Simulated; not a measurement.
# Fe4In2Se6, PBE: a self-consistent calculation at fixed positions

Program: an electronic-structure code (development build), plane waves with its own PAW datasets. The cell is a known structure type with other elements put in, then strained and with its atoms displaced. It was generated, and needn't be a real material.

## Input

Lengths are in Å, energies in eV and positions fractional. Keys for the starting density, mixing and convergence are left out.

```yaml
crystal:
  lattice:
    - [6.958919, -0.147713, 0.076912]
    - [3.608865, -6.248063, 0.082698]
    - [2.136615, 0.000988, -6.645719]
  atoms:
    - { symbol: Fe, position: [0.899445, 0.190314, 0.509333] }
    - { symbol: Fe, position: [0.087992, 0.810354, 0.999503] }
    - { symbol: Fe, position: [0.256975, 0.512063, 0.497992] }
    - { symbol: Fe, position: [0.751003, 0.500104, 0.029483] }
    - { symbol: In, position: [0.618455, 0.812063, 0.464153] }
    - { symbol: In, position: [0.445245, 0.17475, 0.965681] }
    - { symbol: Se, position: [0.295903, 0.136233, 0.378967] }
    - { symbol: Se, position: [0.462295, 0.872378, 0.854417] }
    - { symbol: Se, position: [0.639947, 0.49595, 0.37067] }
    - { symbol: Se, position: [0.136575, 0.495351, 0.862471] }
    - { symbol: Se, position: [0.985029, 0.854027, 0.368029] }
    - { symbol: Se, position: [0.801183, 0.178442, 0.869964] }
kpoints:
  mp_grid: { grid: [3, 3, 3], shift: [0.5, 0.0, 0.0] }
magnetization:
  spin_polarized: false
scf:
  occupations: { method: fermi_dirac }
  lower_state_search: "off"
hamiltonian:
  pseudopotentials: { kind: paw }
  xc: pbe
basis:
  ecutwfc: 420
```

## Result

- Free energy: -61927.7297 eV per cell, -5160.6441 eV per atom (its zero depends on the PAW datasets)
- Energy extrapolated to zero smearing: -61927.3899 eV per cell
- Valence electrons: 186
- k-points at the start of the run: 14
- Spin: not polarised

Electrons near each atom are the smooth valence density's integral over a sphere (radii in Å: Fe 1.40, In 1.40, Se 1.40). The spheres may overlap, only waves up to 11 Å⁻¹ are summed, and the values aren't ionic charges.

| Atom | Electrons |
|---|---|
| Fe 1 | 15.60 |
| Fe 2 | 15.30 |
| Fe 3 | 15.33 |
| Fe 4 | 15.40 |
| In 5 | 11.72 |
| In 6 | 11.78 |
| Se 7 | 15.10 |
| Se 8 | 15.13 |
| Se 9 | 15.33 |
| Se 10 | 15.18 |
| Se 11 | 15.08 |
| Se 12 | 15.17 |

Long-wave Fourier components of the smooth valence density, as its integral over the cell times exp(-iG·r), in electrons:

| h k l | d, Å | Re | Im |
|---|---|---|---|
| 0 0 1 | 6.668 | -2.30 | -0.20 |
| 0 1 0 | 6.170 | -3.43 | -1.39 |
| 1 1 0 | 5.961 | 8.86 | -0.89 |
| 1 0 0 | 5.744 | 6.21 | 2.68 |
| 1 1 1 | 5.156 | -10.6 | -1.50 |
| 1 0 1 | 5.056 | 4.27 | 2.20 |
| 0 1 -1 | 4.560 | -7.37 | 2.33 |
| 0 1 1 | 4.498 | 5.94 | 6.81 |
| 1 1 -1 | 3.964 | 2.92 | 6.88 |
| 1 0 -1 | 3.878 | -4.64 | 4.88 |
| 1 2 0 | 3.569 | -10.3 | -5.48 |
| 1 -1 0 | 3.430 | -8.11 | -4.83 |
| 2 1 1 | 3.402 | -1.49 | -0.43 |
| 1 2 1 | 3.359 | 70.0 | 56.9 |

This state isn't known to be the ground state.
